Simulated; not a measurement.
# K2MnAu2O6, a composed functional: a self-consistent calculation at fixed positions

Program: an electronic-structure code (development build), plane waves with its own PAW datasets. The cell is a known structure type with other elements put in, at an estimated volume. It was generated, and needn't be a real material.

## Input

Lengths are in Å, energies in eV and positions fractional. Keys for the starting density, mixing and convergence are left out.

```yaml
crystal:
  lattice:
    - [2.725868, 4.721339, 0.0]
    - [-2.725868, 4.721339, 0.0]
    - [0.0, -3.147559, 6.041407]
  atoms:
    - { symbol: K, position: [0.19504, 0.19504, 0.58512] }
    - { symbol: K, position: [0.80496, 0.80496, 0.41488] }
    - { symbol: Mn, position: [0.0, 0.0, 0.0] }
    - { symbol: Au, position: [0.62803, 0.62803, 0.88409] }
    - { symbol: Au, position: [0.37197, 0.37197, 0.11591] }
    - { symbol: O, position: [0.74849, 0.27419, 0.77117] }
    - { symbol: O, position: [0.74849, 0.74849, 0.77117] }
    - { symbol: O, position: [0.27419, 0.74849, 0.77117] }
    - { symbol: O, position: [0.25151, 0.72581, 0.22883] }
    - { symbol: O, position: [0.72581, 0.25151, 0.22883] }
    - { symbol: O, position: [0.25151, 0.25151, 0.22883] }
kpoints:
  mp_grid: { grid: [4, 4, 3], shift: [0.0, 0.0, 0.5] }
magnetization:
  spin_polarized: false
scf:
  occupations: { method: fermi_dirac }
  lower_state_search: "off"
hamiltonian:
  pseudopotentials: { kind: paw }
  xc: { exchange: { b88: 0.75, rpw86: 0.25 }, correlation: lda }
basis:
  ecutwfc: 420
```

## Result

- Free energy: -37096.5991 eV per cell, -3372.4181 eV per atom (its zero depends on the PAW datasets)
- Energy extrapolated to zero smearing: -37096.4434 eV per cell
- Valence electrons: 107
- k-points at the start of the run: 17
- Spin: not polarised

Electrons near each atom are the smooth valence density's integral over a sphere (radii in Å: K 1.40, Mn 1.40, Au 1.40, O 0.95). The spheres may overlap, only waves up to 11 Å⁻¹ are summed, and the values aren't ionic charges.

| Atom | Electrons |
|---|---|
| K 1 | 7.88 |
| K 2 | 7.88 |
| Mn 3 | 14.40 |
| Au 4 | 20.38 |
| Au 5 | 20.38 |
| O 6 | 5.99 |
| O 7 | 5.99 |
| O 8 | 5.99 |
| O 9 | 5.99 |
| O 10 | 5.99 |
| O 11 | 5.99 |

Long-wave Fourier components of the smooth valence density, as its integral over the cell times exp(-iG·r), in electrons:

| h k l | d, Å | Re | Im |
|---|---|---|---|
| 0 0 1 | 6.041 | 29.5 | 0.00 |
| 1 1 -1 | 4.569 | -5.38 | 0.00 |
| 0 1 0 | 4.569 | -5.38 | 0.00 |
| 1 0 0 | 4.569 | -5.38 | 0.00 |
| 1 1 0 | 4.187 | 11.3 | 0.00 |
| 0 1 -1 | 4.187 | 11.3 | 0.00 |
| 1 0 -1 | 4.187 | 11.3 | 0.00 |
| 0 1 1 | 3.269 | -21.1 | 0.00 |
| 1 1 -2 | 3.269 | -21.1 | 0.00 |
| 1 0 1 | 3.269 | -21.1 | 0.00 |
| 0 0 2 | 3.021 | -8.09 | 0.00 |
| 1 1 1 | 2.875 | 37.2 | 0.00 |
| 0 1 -2 | 2.875 | 37.2 | 0.00 |
| 1 0 -2 | 2.875 | 37.2 | 0.00 |

This state isn't known to be the ground state.
